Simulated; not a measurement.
# Ca2Ti2O5, PBE: a self-consistent calculation at fixed positions

Program: an electronic-structure code (development build), plane waves with its own PAW datasets. The cell is a crystal's, with a point defect. It was generated, and needn't be a real material.

## Input

Lengths are in Å, energies in eV and positions fractional. Keys for the starting density, mixing and convergence are left out.

```yaml
crystal:
  lattice:
    - [-0.239334, 5.664326, -0.010871]
    - [5.457369, -0.239334, 0.073077]
    - [2.557299, 2.72019, -3.999971]
  atoms:
    - { symbol: Ca, position: [0.782336, 0.272874, 0.465386] }
    - { symbol: Ca, position: [0.246396, 0.751506, 0.490817] }
    - { symbol: Ti, position: [0.030342, 0.01145, 0.978357], spin: 1.0 }
    - { symbol: Ti, position: [0.485886, 0.519168, 0.001323], spin: 1.0 }
    - { symbol: O, position: [0.241682, 0.233897, 0.504223] }
    - { symbol: O, position: [0.737654, 0.737722, 0.49927] }
    - { symbol: O, position: [0.773859, 0.273925, 0.952942] }
    - { symbol: O, position: [0.242496, 0.263196, 0.002419] }
    - { symbol: O, position: [0.286738, 0.790102, 0.992334] }
kpoints:
  mp_grid: { grid: [4, 4, 5], shift: [0.0, 0.0, 0.0] }
magnetization:
  spin_polarized: true
scf:
  occupations: { method: fermi_dirac, width: 0.0134 }
hamiltonian:
  pseudopotentials: { kind: paw }
  xc: pbe
total_charge: 2
basis:
  ecutwfc: 420
```

## Result

- Free energy: -11501.4186 eV per cell, -1277.9354 eV per atom (its zero depends on the PAW datasets)
- Energy extrapolated to zero smearing: -11501.4186 eV per cell
- Valence electrons: 72
- k-points at the start of the run: 42
- Spin: collinear, with every site's spin moment under 0.01 μB

Electrons near each atom are the smooth valence density's integral over a sphere (radii in Å: Ca 1.40, Ti 1.40, O 0.95). The spheres may overlap, only waves up to 11 Å⁻¹ are summed, and the values aren't ionic charges.

| Atom | Electrons |
|---|---|
| Ca 1 | 8.23 |
| Ca 2 | 8.23 |
| Ti 3 | 11.46 |
| Ti 4 | 11.32 |
| O 5 | 5.62 |
| O 6 | 5.56 |
| O 7 | 5.52 |
| O 8 | 5.67 |
| O 9 | 5.64 |

Long-wave Fourier components of the smooth valence density, as its integral over the cell times exp(-iG·r), in electrons:

| h k l | d, Å | Re | Im |
|---|---|---|---|
| 1 0 1 | 4.630 | -1.79 | -6.76 |
| 1 0 0 | 4.621 | 1.21 | -8.09 |
| 0 1 0 | 4.565 | -0.70 | -5.18 |
| 0 1 1 | 4.456 | 1.28 | -3.94 |
| 1 -1 0 | 4.098 | 8.19 | 1.31 |
| 0 0 1 | 4.030 | 8.30 | 1.03 |
| 1 1 1 | 3.761 | 18.3 | -1.45 |
| 1 -1 1 | 2.904 | 11.4 | 2.13 |
| 1 -1 -1 | 2.844 | 10.8 | 0.29 |
| 2 0 1 | 2.824 | 19.9 | 1.49 |
| 1 1 0 | 2.772 | 18.6 | -8.10 |
| 1 1 2 | 2.727 | 18.9 | -0.37 |
| 0 2 1 | 2.720 | 19.5 | 2.22 |
| 2 -1 1 | 2.485 | 3.16 | -6.59 |

This state isn't known to be the ground state.
